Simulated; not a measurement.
# N6La3V2, PBE: a self-consistent calculation at fixed positions

Program: an electronic-structure code (development build), plane waves with its own PAW datasets. The cell is disordered. It was generated, and needn't be a real material.

## Input

Lengths are in Å, energies in eV and positions fractional. Keys for the starting density, mixing and convergence are left out.

```yaml
crystal:
  lattice:
    - [5.096152, 0.999157, 0.017525]
    - [0.646603, 5.29308, 0.257751]
    - [-0.028343, 0.258679, 6.155434]
  atoms:
    - { symbol: "N", position: [0.54984, 0.353525, 0.022349] }
    - { symbol: "N", position: [0.090033, 0.446022, 0.526609] }
    - { symbol: "N", position: [0.815696, 0.247954, 0.203618] }
    - { symbol: "N", position: [0.031326, 0.19199, 0.416719] }
    - { symbol: La, position: [0.29708, 0.027002, 0.75995] }
    - { symbol: V, position: [0.857486, 0.855498, 0.61079] }
    - { symbol: V, position: [0.818096, 0.606455, 0.013899] }
    - { symbol: "N", position: [0.862808, 0.14281, 0.953494] }
    - { symbol: "N", position: [0.620481, 0.934459, 0.198737] }
    - { symbol: La, position: [0.221395, 0.776449, 0.242088] }
    - { symbol: La, position: [0.634046, 0.425364, 0.624468] }
kpoints:
  mp_grid: { grid: [4, 4, 3], shift: [0.5, 0.5, 0.5] }
magnetization:
  spin_polarized: false
scf:
  occupations: { method: fermi_dirac }
  lower_state_search: "off"
hamiltonian:
  pseudopotentials: { kind: paw }
  xc: pbe
basis:
  ecutwfc: 420
```

## Result

- Free energy: -26869.9639 eV per cell, -2442.7240 eV per atom (its zero depends on the PAW datasets)
- Energy extrapolated to zero smearing: -26869.8035 eV per cell
- Valence electrons: 89
- k-points at the start of the run: 24
- Spin: not polarised

Electrons near each atom are the smooth valence density's integral over a sphere (radii in Å: N 1.02, La 1.40, V 1.40). The spheres may overlap, only waves up to 11 Å⁻¹ are summed, and the values aren't ionic charges.

| Atom | Electrons |
|---|---|
| N 1 | 4.70 |
| N 2 | 4.77 |
| N 3 | 4.83 |
| N 4 | 4.85 |
| La 5 | 8.49 |
| V 6 | 12.18 |
| V 7 | 12.23 |
| N 8 | 4.76 |
| N 9 | 4.54 |
| La 10 | 8.42 |
| La 11 | 8.58 |

Long-wave Fourier components of the smooth valence density, as its integral over the cell times exp(-iG·r), in electrons:

| h k l | d, Å | Re | Im |
|---|---|---|---|
| 0 0 1 | 6.135 | 0.69 | 2.87 |
| 0 1 0 | 5.055 | 1.74 | 3.26 |
| 1 0 0 | 4.937 | 10.6 | 17.9 |
| 1 1 0 | 4.253 | 1.81 | -3.79 |
| 0 1 1 | 4.089 | -3.45 | 1.99 |
| 1 0 -1 | 3.888 | -4.25 | 8.61 |
| 1 0 1 | 3.806 | -8.50 | 7.38 |
| 0 1 -1 | 3.737 | -5.09 | -1.53 |
| 1 1 1 | 3.595 | -2.32 | -10.7 |
| 1 1 -1 | 3.403 | 1.74 | -1.12 |
| 1 -1 0 | 3.085 | 3.12 | -7.93 |
| 0 0 2 | 3.067 | 6.70 | -15.1 |
| 1 -1 -1 | 2.837 | -12.9 | -19.9 |
| 0 1 2 | 2.736 | -6.12 | -0.56 |

This state isn't known to be the ground state.
